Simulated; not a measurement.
# Co2Si2Ce, r2SCAN: a self-consistent calculation at fixed positions

Program: an electronic-structure code (development build), plane waves with its own PAW datasets. The cell is a known structure type with other elements put in, then strained and with its atoms displaced. It was generated, and needn't be a real material.

## Input

Lengths are in Å, energies in eV and positions fractional. Keys for the starting density, mixing and convergence are left out.

```yaml
crystal:
  lattice:
    - [4.042271, 0.0036, -0.038219]
    - [0.0036, 3.948155, 0.033989]
    - [-0.051843, 0.046105, 5.468882]
  atoms:
    - { symbol: Co, position: [0.013703, 0.46143, 0.525182] }
    - { symbol: Co, position: [0.45678, 0.001569, 0.474147] }
    - { symbol: Si, position: [0.610047, 0.528753, 0.258794] }
    - { symbol: Si, position: [0.546178, 0.437965, 0.820762] }
    - { symbol: Ce, position: [0.00436, 0.033485, 0.982943] }
kpoints:
  mp_grid: { grid: [5, 5, 4], shift: [0.5, 0.0, 0.5] }
magnetization:
  spin_polarized: false
scf:
  occupations: { method: cold, width: 0.0473 }
  lower_state_search: standard
hamiltonian:
  pseudopotentials: { kind: paw }
  xc: r2scan
basis:
  ecutwfc: 500
```

## Result

- Free energy: -18130.9363 eV per cell, -3626.1873 eV per atom (its zero depends on the PAW datasets)
- Energy extrapolated to zero smearing: -18130.9360 eV per cell
- Valence electrons: 54
- k-points at the start of the run: 50
- Spin: not polarised

Electrons near each atom are the smooth valence density's integral over a sphere (radii in Å: Co 1.39, Si 1.40, Ce 1.40). The spheres may overlap, only waves up to 11 Å⁻¹ are summed, and the values aren't ionic charges.

| Atom | Electrons |
|---|---|
| Co 1 | 16.65 |
| Co 2 | 16.56 |
| Si 3 | 3.67 |
| Si 4 | 3.57 |
| Ce 5 | 9.37 |

Long-wave Fourier components of the smooth valence density, as its integral over the cell times exp(-iG·r), in electrons:

| h k l | d, Å | Re | Im |
|---|---|---|---|
| 0 0 1 | 5.468 | -20.8 | 0.61 |
| 1 0 0 | 4.042 | 3.85 | -3.32 |
| 0 1 0 | 3.948 | 3.24 | -5.40 |
| 1 0 -1 | 3.280 | 4.04 | 0.02 |
| 0 1 1 | 3.227 | 5.41 | -1.55 |
| 1 0 1 | 3.221 | 4.17 | 9.09 |
| 0 1 -1 | 3.175 | 2.68 | 5.30 |
| 1 1 0 | 2.827 | -18.6 | -6.63 |
| 1 -1 0 | 2.821 | -18.0 | 0.25 |
| 0 0 2 | 2.734 | 25.1 | 1.77 |
| 1 -1 -1 | 2.534 | 25.8 | -0.40 |
| 1 1 -1 | 2.512 | 25.7 | 3.49 |
| 1 1 1 | 2.510 | 24.5 | 4.49 |
| 1 -1 1 | 2.482 | 23.1 | 0.18 |

This state isn't known to be the ground state.
